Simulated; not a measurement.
# F8Ag2Na2, r2SCAN: a self-consistent calculation at fixed positions

Program: an electronic-structure code (development build), plane waves with its own PAW datasets. The cell matches entry 1509326 of the Crystallography Open Database, at 1.015 times its volume per atom.

## Input

Lengths are in Å, energies in eV and positions fractional. Keys for the starting density, mixing and convergence are left out.

```yaml
crystal:
  lattice:
    - [-2.78349966, 2.78349966, 5.30573221]
    - [2.78349966, -2.78349966, 5.30573221]
    - [2.78349966, 2.78349966, -5.30573221]
  atoms:
    - { symbol: F, position: [0.798, 0.298, 0.842] }
    - { symbol: F, position: [0.298, 0.456, 0.5] }
    - { symbol: F, position: [0.456, 0.956, 0.158] }
    - { symbol: F, position: [0.956, 0.798, 0.5] }
    - { symbol: F, position: [0.702, 0.544, 0.5] }
    - { symbol: F, position: [0.202, 0.702, 0.158] }
    - { symbol: F, position: [0.044, 0.202, 0.5] }
    - { symbol: F, position: [0.544, 0.044, 0.842] }
    - { symbol: Ag, position: [0.5, 0.0, 0.5] }
    - { symbol: Ag, position: [0.0, 0.5, 0.5] }
    - { symbol: Na, position: [0.25, 0.25, 0.0] }
    - { symbol: Na, position: [0.75, 0.75, 0.0] }
kpoints:
  mp_grid: { grid: [4, 4, 5], shift: [0.5, 0.5, 0.5] }
magnetization:
  spin_polarized: false
scf:
  occupations: { method: gaussian, width: 0.0369 }
  lower_state_search: "off"
hamiltonian:
  pseudopotentials: { kind: paw }
  xc: r2scan
basis:
  ecutwfc: 500
```

## Result

- Free energy: -24662.5544 eV per cell, -2055.2129 eV per atom (its zero depends on the PAW datasets)
- Energy extrapolated to zero smearing: -24662.5544 eV per cell
- Valence electrons: 112
- k-points at the start of the run: 26
- Spin: not polarised

Electrons near each atom are the smooth valence density's integral over a sphere (radii in Å: F 0.96, Ag 1.40, Na 1.40). The spheres may overlap, only waves up to 11 Å⁻¹ are summed, and the values aren't ionic charges.

| Atom | Electrons |
|---|---|
| F 1 | 6.71 |
| F 2 | 6.71 |
| F 3 | 6.71 |
| F 4 | 6.71 |
| F 5 | 6.71 |
| F 6 | 6.71 |
| F 7 | 6.71 |
| F 8 | 6.71 |
| Ag 9 | 18.65 |
| Ag 10 | 18.65 |
| Na 11 | 8.26 |
| Na 12 | 8.26 |

Long-wave Fourier components of the smooth valence density, as its integral over the cell times exp(-iG·r), in electrons:

| h k l | d, Å | Re | Im |
|---|---|---|---|
| 1 1 -1 | 5.306 | 15.2 | 0.00 |
| 0 0 1 | 3.937 | -25.4 | 0.00 |
| 1 -1 0 | 3.937 | -25.4 | 0.00 |
| 0 2 -1 | 3.161 | -39.0 | 0.00 |
| 1 1 0 | 3.161 | -39.0 | 0.00 |
| 1 1 -2 | 3.161 | -39.0 | 0.00 |
| 2 0 -1 | 3.161 | -39.0 | 0.00 |
| 1 -1 1 | 2.784 | 13.4 | 0.00 |
| 1 -1 -1 | 2.784 | 13.4 | 0.00 |
| 2 2 -2 | 2.653 | -5.38 | 0.00 |
| 2 0 0 | 2.465 | 9.29 | 0.00 |
| 2 0 -2 | 2.465 | 9.29 | 0.00 |
| 0 2 0 | 2.465 | 9.29 | 0.00 |
| 0 2 -2 | 2.465 | 9.29 | 0.00 |

This state isn't known to be the ground state.
